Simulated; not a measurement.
# Pd4Tl4, PBE: a self-consistent calculation at fixed positions

Program: an electronic-structure code (development build), plane waves with its own PAW datasets. The cell is disordered. It was generated, and needn't be a real material.

## Input

Lengths are in Å, energies in eV and positions fractional. Keys for the starting density, mixing and convergence are left out.

```yaml
crystal:
  lattice:
    - [6.557247, -0.415646, -2.126755]
    - [0.431444, 4.732653, -0.212992]
    - [-0.741034, -0.556602, 5.801755]
  atoms:
    - { symbol: Pd, position: [0.596617, 0.188794, 0.005311] }
    - { symbol: Pd, position: [0.797528, 0.560744, 0.843965] }
    - { symbol: Pd, position: [0.389086, 0.124043, 0.491266] }
    - { symbol: Pd, position: [0.077505, 0.698692, 0.353006] }
    - { symbol: Tl, position: [0.172531, 0.397746, 0.757371] }
    - { symbol: Tl, position: [0.797776, 0.052912, 0.496904] }
    - { symbol: Tl, position: [0.143585, 0.941107, 0.985342] }
    - { symbol: Tl, position: [0.502875, 0.58962, 0.338496] }
kpoints:
  mp_grid: { grid: [3, 4, 4], shift: [0.0, 0.0, 0.5] }
magnetization:
  spin_polarized: false
scf:
  occupations: { method: cold, width: 0.2754 }
hamiltonian:
  pseudopotentials: { kind: paw }
  xc: pbe
basis:
  ecutwfc: 420
```

## Result

- Free energy: -73665.7242 eV per cell, -9208.2155 eV per atom (its zero depends on the PAW datasets)
- Energy extrapolated to zero smearing: -73665.7266 eV per cell
- Valence electrons: 124
- k-points at the start of the run: 24
- Spin: not polarised

Electrons near each atom are the smooth valence density's integral over a sphere (radii in Å: Pd 1.40, Tl 1.40). The spheres may overlap, only waves up to 11 Å⁻¹ are summed, and the values aren't ionic charges.

| Atom | Electrons |
|---|---|
| Pd 1 | 17.15 |
| Pd 2 | 17.17 |
| Pd 3 | 17.31 |
| Pd 4 | 17.18 |
| Tl 5 | 11.47 |
| Tl 6 | 11.42 |
| Tl 7 | 11.44 |
| Tl 8 | 11.41 |

Long-wave Fourier components of the smooth valence density, as its integral over the cell times exp(-iG·r), in electrons:

| h k l | d, Å | Re | Im |
|---|---|---|---|
| 1 0 0 | 6.271 | -2.44 | -0.88 |
| 0 0 1 | 5.279 | -5.71 | 1.42 |
| 1 0 -1 | 5.263 | 10.5 | 5.03 |
| 0 1 0 | 4.702 | -0.12 | -4.91 |
| 1 -1 0 | 3.808 | -10.5 | -30.8 |
| 0 1 -1 | 3.799 | -19.4 | 3.06 |
| 1 1 -1 | 3.747 | -4.35 | 11.0 |
| 1 1 0 | 3.717 | -5.06 | 18.5 |
| 1 0 1 | 3.400 | -6.03 | 17.6 |
| 2 0 -1 | 3.387 | -0.46 | -0.44 |
| 1 -1 -1 | 3.307 | -3.34 | -17.0 |
| 0 1 1 | 3.280 | 6.98 | -11.8 |
| 2 0 0 | 3.136 | -1.23 | -11.7 |
| 1 -1 1 | 2.909 | -4.33 | -6.94 |

This state isn't known to be the ground state.
